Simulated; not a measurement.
# Os2, r2SCAN0: a self-consistent calculation at fixed positions

Program: an electronic-structure code (development build), plane waves with its own PAW datasets. The cell matches entry 8104267 of the Crystallography Open Database, at 0.997 times its volume per atom.

## Input

Lengths are in Å, energies in eV and positions fractional. Keys for the starting density, mixing and convergence are left out.

```yaml
crystal:
  lattice:
    - [2.727041, 0.0, 0.0]
    - [-1.36352, 2.36169, 0.0]
    - [0.0, 0.0, 4.306043]
  atoms:
    - { symbol: Os, position: [0.3333, 0.6667, 0.25] }
    - { symbol: Os, position: [0.6666, 0.3333, 0.75] }
kpoints:
  mp_grid: { grid: [5, 5, 3], shift: [0, 0, 0] }
magnetization:
  spin_polarized: false
scf:
  occupations: { method: fermi_dirac, width: 0.0286 }
hamiltonian:
  pseudopotentials: { kind: paw }
  xc: r2scan0
basis:
  ecutwfc: 500
```

## Result

The hybrid ran on the mesh above. Its free energy and density were then corrected to a 7×7×4 mesh, by adding the change that an r2SCAN run showed between the two meshes.

- Free energy: -22786.9793 eV per cell, -11393.4897 eV per atom (its zero depends on the PAW datasets)
- Valence electrons: 32
- k-points at the start of the run: 18
- Spin: not polarised

Electrons near each atom are the smooth valence density's integral over a sphere (radii in Å: Os 1.40). The spheres may overlap, only waves up to 11 Å⁻¹ are summed, and the values aren't ionic charges.

| Atom | Electrons |
|---|---|
| Os 1 | 15.23 |
| Os 2 | 15.23 |

Long-wave Fourier components of the smooth valence density, as its integral over the cell times exp(-iG·r), in electrons:

| h k l | d, Å | Re | Im |
|---|---|---|---|
| 0 1 0 | 2.362 | -6.66 | 0.00 |
| 1 0 0 | 2.362 | -6.66 | 0.00 |
| 1 -1 0 | 2.362 | -6.66 | 0.00 |
| 0 0 2 | 2.153 | -11.5 | 0.00 |
| 0 1 1 | 2.071 | 9.30 | 0.00 |
| 0 1 -1 | 2.071 | -9.30 | 0.00 |
| 1 0 1 | 2.071 | -9.29 | 0.00 |
| 1 0 -1 | 2.071 | 9.29 | 0.00 |
| 1 -1 1 | 2.071 | 9.29 | 0.00 |
| 1 -1 -1 | 2.071 | -9.29 | 0.00 |
| 0 1 2 | 1.591 | 3.02 | 0.00 |
| 0 1 -2 | 1.591 | 3.02 | 0.00 |
| 1 0 2 | 1.591 | 3.02 | 0.00 |
| 1 0 -2 | 1.591 | 3.02 | 0.00 |

This state isn't known to be the ground state.
